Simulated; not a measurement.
# K4O6Se2, r2SCAN with spin-orbit coupling: a self-consistent calculation at fixed positions

Program: an electronic-structure code (development build), plane waves with its own PAW datasets. The cell is a known structure type with other elements put in, at an estimated volume. It was generated, and needn't be a real material.

## Input

Lengths are in Å, energies in eV and positions fractional. Keys for the starting density, mixing and convergence are left out.

```yaml
crystal:
  lattice:
    - [3.119289, 5.402764, 0.0]
    - [-3.119289, 5.402764, 0.0]
    - [0.0, 0.0, 7.023492]
  atoms:
    - { symbol: K, position: [0.0, 0.0, 0.0] }
    - { symbol: O, position: [0.269, 0.1126, 0.2595] }
    - { symbol: O, position: [0.6184, 0.269, 0.2595] }
    - { symbol: O, position: [0.1126, 0.6184, 0.2595] }
    - { symbol: O, position: [0.731, 0.8874, 0.7405] }
    - { symbol: O, position: [0.3816, 0.731, 0.7405] }
    - { symbol: O, position: [0.8874, 0.3816, 0.7405] }
    - { symbol: K, position: [0.3333, 0.3334, 0.6246] }
    - { symbol: K, position: [0.6667, 0.6666, 0.3754] }
    - { symbol: Se, position: [0.3333, 0.3334, 0.14428] }
    - { symbol: Se, position: [0.6667, 0.6666, 0.85572] }
    - { symbol: K, position: [0.0, 0.0, 0.5] }
kpoints:
  mp_grid: { grid: [4, 4, 3], shift: [0.0, 0.0, 0.0] }
magnetization:
  noncollinear: true
  spin_orbit: true
scf:
  occupations: { method: fermi_dirac }
hamiltonian:
  pseudopotentials: { kind: paw_fr }
  xc: r2scan
basis:
  ecutwfc: 500
```

## Result

- Free energy: -20531.5543 eV per cell, -1710.9629 eV per atom (its zero depends on the PAW datasets)
- Energy extrapolated to zero smearing: -20531.5543 eV per cell
- Valence electrons: 104
- k-points at the start of the run: 26
- Spin: spinor wavefunctions, with every site's spin moment under 0.01 μB

Electrons near each atom are the smooth valence density's integral over a sphere (radii in Å: K 1.40, O 0.95, Se 1.40). The spheres may overlap, only waves up to 11 Å⁻¹ are summed, and the values aren't ionic charges.

| Atom | Electrons |
|---|---|
| K 1 | 7.87 |
| O 2 | 5.64 |
| O 3 | 5.65 |
| O 4 | 5.64 |
| O 5 | 5.64 |
| O 6 | 5.65 |
| O 7 | 5.64 |
| K 8 | 7.83 |
| K 9 | 7.83 |
| Se 10 | 15.89 |
| Se 11 | 15.89 |
| K 12 | 7.87 |

Long-wave Fourier components of the smooth valence density, as the integral over the cell of the density times exp(-iG·r), in electrons:

| h k l | d, Å | Re | Im |
|---|---|---|---|
| 0 0 1 | 7.024 | 4.75 | 0.00 |
| 0 1 0 | 5.403 | -7.51 | 0.00 |
| 1 0 0 | 5.403 | -7.49 | 0.00 |
| 1 1 0 | 5.403 | -7.49 | 0.00 |
| 0 1 1 | 4.282 | -22.7 | 0.00 |
| 0 1 -1 | 4.282 | 16.5 | 0.00 |
| 1 0 1 | 4.282 | -22.7 | 0.00 |
| 1 0 -1 | 4.282 | 16.5 | 0.00 |
| 1 1 1 | 4.282 | 16.5 | 0.00 |
| 1 1 -1 | 4.282 | -22.7 | 0.00 |
| 0 0 2 | 3.512 | -23.3 | 0.00 |
| 1 -1 0 | 3.119 | 33.1 | 0.00 |
| 1 2 0 | 3.119 | 33.1 | 0.00 |
| 2 1 0 | 3.119 | 33.1 | 0.00 |

This state isn't known to be the ground state.
